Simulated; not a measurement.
# Ga, PBE: a self-consistent calculation at fixed positions

Program: an electronic-structure code (development build), plane waves with its own PAW datasets. The system is an isolated atom, molecule or cluster in a periodic box.

## Input

Lengths are in Å, energies in eV and positions fractional. Keys for the starting density, mixing and convergence are left out.

```yaml
crystal:
  lattice:
    - [6.634392, 0.0, 0.0]
    - [0.0, 5.90644, 0.0]
    - [0.0, 0.0, 9.722375]
  atoms:
    - { symbol: Ga, position: [0.432713, 0.53224, 0.312108] }
kpoints:
  mp_grid: { grid: [1, 1, 1], shift: [0.0, 0.0, 0.0] }
magnetization:
  spin_polarized: false
scf:
  occupations: { method: fermi_dirac }
  lower_state_search: "off"
hamiltonian:
  pseudopotentials: { kind: paw }
  xc: pbe
basis:
  ecutwfc: 420
```

## Result

- Free energy: -3780.3990 eV per cell, -3780.3990 eV per atom (its zero depends on the PAW datasets)
- Energy extrapolated to zero smearing: -3780.2925 eV per cell
- Valence electrons: 13
- k-points at the start of the run: 1
- Spin: not polarised

Electrons near each atom are the smooth valence density's integral over a sphere (radii in Å: Ga 1.40). The spheres may overlap, only waves up to 11 Å⁻¹ are summed, and the values aren't ionic charges.

| Atom | Electrons |
|---|---|
| Ga 1 | 11.48 |

Long-wave Fourier components of the smooth valence density, as its integral over the cell times exp(-iG·r), in electrons:

| h k l | d, Å | Re | Im |
|---|---|---|---|
| 0 0 1 | 9.722 | -4.66 | -11.3 |
| 1 0 0 | 6.634 | -10.8 | -4.84 |
| 0 1 0 | 5.906 | -11.3 | 2.33 |
| 1 0 1 | 5.480 | -0.37 | 11.3 |
| 1 0 -1 | 5.480 | 8.18 | -7.74 |
| 0 1 1 | 5.048 | 6.19 | 9.19 |
| 0 1 -1 | 5.048 | 2.07 | -10.9 |
| 0 0 2 | 4.861 | -7.58 | 7.51 |
| 1 1 0 | 4.412 | 10.5 | 2.34 |
| 1 -1 0 | 4.412 | 8.69 | 6.28 |
| 1 1 1 | 4.017 | -1.75 | -10.2 |
| 1 1 -1 | 4.017 | -5.92 | 8.47 |
| 1 -1 1 | 4.017 | 2.41 | -10.0 |
| 1 -1 -1 | 4.017 | -8.78 | 5.45 |

This state isn't known to be the ground state.
